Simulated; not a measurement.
# NaMg7O8, PBE +U: a self-consistent calculation at fixed positions

Program: an electronic-structure code (development build), plane waves with its own PAW datasets. The cell is a crystal's, with a point defect. It was generated, and needn't be a real material.

## Input

Lengths are in Å, energies in eV and positions fractional. Keys for the starting density, mixing and convergence are left out.

```yaml
crystal:
  lattice:
    - [0.0, 4.23121053, 4.23121053]
    - [4.23121053, 0.0, 4.23121053]
    - [4.23121053, 4.23121053, 0.0]
  atoms:
    - { symbol: Na, position: [0.013861281, 0.986138719, 0.986138719] }
    - { symbol: Mg, position: [0.013861281, 0.986138719, 0.513861281] }
    - { symbol: Mg, position: [0.013861281, 0.513861281, 0.986138719] }
    - { symbol: Mg, position: [0.0, 0.5, 0.5] }
    - { symbol: Mg, position: [0.5, 0.0, 0.0] }
    - { symbol: Mg, position: [0.486138719, 0.986138719, 0.513861281] }
    - { symbol: Mg, position: [0.486138719, 0.513861281, 0.986138719] }
    - { symbol: Mg, position: [0.486138719, 0.513861281, 0.513861281] }
    - { symbol: O, position: [0.25, 0.25, 0.25] }
    - { symbol: O, position: [0.25, 0.25, 0.75] }
    - { symbol: O, position: [0.25, 0.75, 0.25] }
    - { symbol: O, position: [0.25, 0.75, 0.75] }
    - { symbol: O, position: [0.75, 0.25, 0.25], spin: 1.0 }
    - { symbol: O, position: [0.75, 0.25, 0.75] }
    - { symbol: O, position: [0.75, 0.75, 0.25] }
    - { symbol: O, position: [0.75, 0.75, 0.75] }
kpoints:
  mp_grid: { grid: [4, 4, 4], shift: [0.0, 0.0, 0.0] }
magnetization:
  spin_polarized: true
scf:
  occupations: { method: fermi_dirac, width: 0.0151 }
hamiltonian:
  pseudopotentials: { kind: paw }
  xc: pbe
  hubbard:
    projectors: all-electron-ortho-atomic
    sites: [{ species: O, l: p, u_eff: 6.34 }]
basis:
  ecutwfc: 420
```

## Result

- Free energy: -19499.5220 eV per cell, -1218.7201 eV per atom (its zero depends on the PAW datasets)
- Energy extrapolated to zero smearing: -19499.5220 eV per cell
- Valence electrons: 127
- k-points at the start of the run: 13
- Spin: collinear
- Total spin moment of the cell: about 1.0 μB

Electrons near each atom are the smooth valence density's integral over a sphere (radii in Å: Na 1.40, Mg 1.40, O 0.95). The spheres may overlap, only waves up to 11 Å⁻¹ are summed, and the values aren't ionic charges. The spin moments are the program's own, from other spheres that don't overlap.

| Atom | Electrons | Spin moment, μB |
|---|---|---|
| Na 1 | 9.30 | 0.00 |
| Mg 2 | 9.68 | 0.00 |
| Mg 3 | 9.68 | 0.00 |
| Mg 4 | 9.64 | 0.00 |
| Mg 5 | 9.64 | 0.00 |
| Mg 6 | 9.68 | 0.00 |
| Mg 7 | 9.68 | 0.00 |
| Mg 8 | 9.71 | 0.00 |
| O 9 | 5.86 | 0.00 |
| O 10 | 5.85 | 0.02 |
| O 11 | 5.85 | 0.02 |
| O 12 | 5.95 | 0.00 |
| O 13 | 5.52 | 0.83 |
| O 14 | 5.85 | 0.02 |
| O 15 | 5.85 | 0.02 |
| O 16 | 5.86 | 0.00 |

Long-wave Fourier components of the smooth valence density, as its integral over the cell times exp(-iG·r), in electrons:

| h k l | d, Å | Re | Im |
|---|---|---|---|
| 0 0 1 | 4.886 | -0.56 | 4.62 |
| 0 1 0 | 4.886 | -0.56 | 4.62 |
| 1 0 0 | 4.886 | -0.56 | -4.62 |
| 1 1 1 | 4.886 | -0.56 | 4.62 |
| 0 1 1 | 4.231 | -0.33 | -0.11 |
| 1 0 1 | 4.231 | -0.59 | 0.00 |
| 1 1 0 | 4.231 | -0.59 | 0.00 |
| 0 1 -1 | 2.992 | -0.29 | 0.00 |
| 1 0 -1 | 2.992 | -0.61 | 0.09 |
| 1 1 2 | 2.992 | -0.61 | -0.09 |
| 1 2 1 | 2.992 | -0.61 | -0.09 |
| 1 -1 0 | 2.992 | -0.61 | 0.09 |
| 2 1 1 | 2.992 | -0.29 | 0.00 |
| 0 1 2 | 2.551 | -0.36 | 0.94 |

This state isn't known to be the ground state.
